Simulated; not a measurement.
# Pb2S2O6Sb, PBE with spin-orbit coupling: a self-consistent calculation at fixed positions

Program: an electronic-structure code (development build), plane waves with its own PAW datasets. The cell is a crystal's, with a point defect. It was generated, and needn't be a real material.

## Input

Lengths are in Å, energies in eV and positions fractional. Keys for the starting density, mixing and convergence are left out.

```yaml
crystal:
  lattice:
    - [4.931902, 0.000865, 0.000463]
    - [0.001024, 5.842033, 0.001459]
    - [-1.960338, 0.001338, 6.738814]
  atoms:
    - { symbol: Pb, position: [0.625165, 0.25738, 0.285796] }
    - { symbol: Pb, position: [0.350278, 0.740199, 0.716699] }
    - { symbol: S, position: [0.082453, 0.75392, 0.17086] }
    - { symbol: S, position: [0.913487, 0.230733, 0.813201] }
    - { symbol: O, position: [0.7395, 0.735247, 0.142482] }
    - { symbol: O, position: [0.258808, 0.248527, 0.876001] }
    - { symbol: O, position: [0.193222, 0.528127, 0.320458] }
    - { symbol: O, position: [0.817708, 0.029817, 0.691909] }
    - { symbol: O, position: [0.810797, 0.483599, 0.687033] }
    - { symbol: O, position: [0.203887, 0.959809, 0.312406] }
    - { symbol: Sb, position: [0.811741, 0.703174, 0.45657] }
kpoints:
  mp_grid: { grid: [4, 3, 3], shift: [0.0, 0.0, 0.0] }
magnetization:
  noncollinear: true
  spin_orbit: true
scf:
  occupations: { method: fermi_dirac, width: 0.0345 }
hamiltonian:
  pseudopotentials: { kind: paw_fr }
  xc: pbe
basis:
  ecutwfc: 420
```

## Result

- Free energy: -35577.4503 eV per cell, -3234.3137 eV per atom (its zero depends on the PAW datasets)
- Energy extrapolated to zero smearing: -35577.4455 eV per cell
- Valence electrons: 91
- k-points at the start of the run: 19
- Spin: spinor wavefunctions, with every site's spin moment under 0.01 μB

Electrons near each atom are the smooth valence density's integral over a sphere (radii in Å: Pb 1.40, S 1.32, O 0.95, Sb 1.40). The spheres may overlap, only waves up to 11 Å⁻¹ are summed, and the values aren't ionic charges.

| Atom | Electrons |
|---|---|
| Pb 1 | 11.86 |
| Pb 2 | 11.90 |
| S 3 | 7.06 |
| S 4 | 7.47 |
| O 5 | 5.75 |
| O 6 | 5.67 |
| O 7 | 5.67 |
| O 8 | 5.94 |
| O 9 | 5.74 |
| O 10 | 5.77 |
| Sb 11 | 13.29 |

Long-wave Fourier components of the smooth valence density, as its integral over the cell times exp(-iG·r), in electrons:

| h k l | d, Å | Re | Im |
|---|---|---|---|
| 0 0 1 | 6.739 | -14.7 | -3.54 |
| 0 1 0 | 5.842 | -4.86 | 12.8 |
| 1 0 0 | 4.736 | 4.73 | 9.49 |
| 1 0 -1 | 4.513 | -5.75 | -11.2 |
| 0 1 1 | 4.415 | 5.13 | -9.44 |
| 0 1 -1 | 4.413 | 2.45 | -12.3 |
| 1 1 0 | 3.680 | 0.88 | 1.68 |
| 1 -1 0 | 3.678 | -1.40 | -7.93 |
| 1 1 -1 | 3.571 | -14.7 | -5.43 |
| 1 -1 -1 | 3.571 | 21.1 | 8.08 |
| 1 0 1 | 3.448 | 0.90 | -7.95 |
| 0 0 2 | 3.369 | -24.2 | 5.71 |
| 1 0 -2 | 3.200 | -4.42 | 5.96 |
| 1 1 1 | 2.970 | 12.6 | 2.28 |

This state isn't known to be the ground state.
